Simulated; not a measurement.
# Cl2Br6, HSE06: a self-consistent calculation at fixed positions

Program: an electronic-structure code (development build), plane waves with its own PAW datasets. The cell is a known structure type with other elements put in, then strained and with its atoms displaced. It was generated, and needn't be a real material.

## Input

Lengths are in Å, energies in eV and positions fractional. Keys for the starting density, mixing and convergence are left out.

```yaml
crystal:
  lattice:
    - [5.354532, -0.04061, 0.047828]
    - [0.822656, 5.628686, -0.045128]
    - [1.718881, 2.312259, 7.716826]
  atoms:
    - { symbol: Cl, position: [0.169961, 0.498624, 0.180358] }
    - { symbol: Cl, position: [0.806077, 0.501651, 0.81072] }
    - { symbol: Br, position: [0.826417, 0.203128, 0.159785] }
    - { symbol: Br, position: [0.143517, 0.771039, 0.849597] }
    - { symbol: Br, position: [0.212035, 0.232746, 0.484269] }
    - { symbol: Br, position: [0.772359, 0.771448, 0.537224] }
    - { symbol: Br, position: [0.452332, 0.783691, 0.209702] }
    - { symbol: Br, position: [0.558026, 0.208858, 0.802028] }
kpoints:
  mp_grid: { grid: [2, 2, 2], shift: [0, 0, 0] }
magnetization:
  spin_polarized: false
scf:
  occupations: { method: gaussian, width: 0.0199 }
hamiltonian:
  pseudopotentials: { kind: paw }
  xc: hse06
basis:
  ecutwfc: 420
```

## Result

The hybrid ran on the mesh above. Its free energy and density were then corrected to a 4×4×3 mesh, by adding the change that a PBE run showed between the two meshes.

- Free energy: -18866.1337 eV per cell, -2358.2667 eV per atom (its zero depends on the PAW datasets)
- Valence electrons: 56
- k-points at the start of the run: 8
- Spin: not polarised

Electrons near each atom are the smooth valence density's integral over a sphere (radii in Å: Cl 1.28, Br 1.40). The spheres may overlap, only waves up to 11 Å⁻¹ are summed, and the values aren't ionic charges.

| Atom | Electrons |
|---|---|
| Cl 1 | 5.95 |
| Cl 2 | 6.07 |
| Br 3 | 5.91 |
| Br 4 | 5.93 |
| Br 5 | 5.85 |
| Br 6 | 5.88 |
| Br 7 | 5.86 |
| Br 8 | 5.95 |

Long-wave Fourier components of the smooth valence density, as its integral over the cell times exp(-iG·r), in electrons:

| h k l | d, Å | Re | Im |
|---|---|---|---|
| 0 0 1 | 7.723 | 3.26 | 0.55 |
| 0 1 0 | 5.409 | -5.01 | 0.16 |
| 1 0 0 | 5.214 | 2.25 | 1.21 |
| 0 1 1 | 5.162 | -4.04 | -0.34 |
| 1 0 1 | 4.745 | -6.06 | 0.44 |
| 1 1 1 | 4.094 | 7.43 | 1.07 |
| 1 0 -1 | 3.994 | 5.98 | 0.06 |
| 0 1 -1 | 3.942 | -2.42 | 0.58 |
| 1 1 0 | 3.909 | -2.89 | 0.79 |
| 0 0 2 | 3.861 | -7.87 | -0.74 |
| 0 1 2 | 3.666 | 4.03 | -0.52 |
| 1 -1 0 | 3.616 | -5.08 | 0.35 |
| 1 0 2 | 3.418 | 4.34 | -1.58 |
| 1 1 2 | 3.382 | -6.96 | 1.29 |

This state isn't known to be the ground state.
